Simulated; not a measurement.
# Mn2Sn2O6, PBE: a self-consistent calculation at fixed positions

Program: an electronic-structure code (development build), plane waves with its own PAW datasets. The cell is a slab in vacuum. It was generated, and needn't be a real material.

## Input

Lengths are in Å, energies in eV and positions fractional. Keys for the starting density, mixing and convergence are left out.

```yaml
crystal:
  lattice:
    - [5.443095, 0.0, 0.0]
    - [-2.497382, 4.698053, 0.0]
    - [0.0, 0.0, 14.655722]
  atoms:
    - { symbol: Mn, position: [0.91801, 0.03569, 0.314611], spin: 4.5 }
    - { symbol: Mn, position: [0.571361, 0.420732, 0.257381], spin: -4.5 }
    - { symbol: Sn, position: [0.934607, 0.053312, 0.100784] }
    - { symbol: Sn, position: [0.253079, 0.750223, 0.119689] }
    - { symbol: O, position: [0.214508, 0.377506, 0.175289] }
    - { symbol: O, position: [0.663453, 0.06701, 0.19612] }
    - { symbol: O, position: [0.942449, 0.78874, 0.198878] }
    - { symbol: O, position: [0.027415, 0.406645, 0.026265] }
    - { symbol: O, position: [0.550595, 0.720166, 0.029679] }
    - { symbol: O, position: [0.2386, 0.004198, 0.021274] }
kpoints:
  mp_grid: { grid: [4, 4, 1], shift: [0.5, 0.5, 0.0] }
magnetization:
  spin_polarized: true
scf:
  occupations: { method: fermi_dirac, width: 0.0442 }
hamiltonian:
  pseudopotentials: { kind: paw }
  xc: pbe
basis:
  ecutwfc: 420
```

## Result

- Free energy: -23240.3444 eV per cell, -2324.0344 eV per atom (its zero depends on the PAW datasets)
- Energy extrapolated to zero smearing: -23240.3241 eV per cell
- Valence electrons: 94
- k-points at the start of the run: 8
- Spin: collinear
- Total spin moment of the cell: about 1.8 μB

Electrons near each atom are the smooth valence density's integral over a sphere (radii in Å: Mn 1.40, Sn 1.40, O 0.95). The spheres may overlap, only waves up to 11 Å⁻¹ are summed, and the values aren't ionic charges. The spin moments are the program's own, from other spheres that don't overlap.

| Atom | Electrons | Spin moment, μB |
|---|---|---|
| Mn 1 | 13.72 | 4.10 |
| Mn 2 | 13.72 | -4.06 |
| Sn 3 | 12.78 | 0.00 |
| Sn 4 | 12.55 | 0.00 |
| O 5 | 5.70 | 0.02 |
| O 6 | 5.62 | 0.01 |
| O 7 | 5.70 | 0.02 |
| O 8 | 5.50 | 0.51 |
| O 9 | 5.40 | 0.58 |
| O 10 | 5.53 | 0.18 |

Long-wave Fourier components of the smooth valence density, as its integral over the cell times exp(-iG·r), in electrons:

| h k l | d, Å | Re | Im |
|---|---|---|---|
| 0 0 1 | 14.656 | 38.7 | -64.6 |
| 0 0 2 | 7.328 | -14.8 | -29.9 |
| 0 0 3 | 4.885 | 3.08 | -2.28 |
| 1 0 0 | 4.806 | 13.3 | 1.73 |
| 0 1 0 | 4.698 | 13.5 | -0.17 |
| 1 -1 0 | 4.612 | 14.3 | 11.9 |
| 1 0 1 | 4.567 | 12.8 | -19.2 |
| 1 0 -1 | 4.567 | -1.51 | -4.24 |
| 0 1 1 | 4.474 | 0.62 | -0.83 |
| 0 1 -1 | 4.474 | 7.18 | 15.7 |
| 1 -1 1 | 4.399 | 0.17 | -6.50 |
| 1 -1 -1 | 4.399 | -10.8 | 21.5 |
| 1 0 2 | 4.019 | -7.69 | -18.8 |
| 1 0 -2 | 4.019 | 16.3 | -10.8 |

This state isn't known to be the ground state.
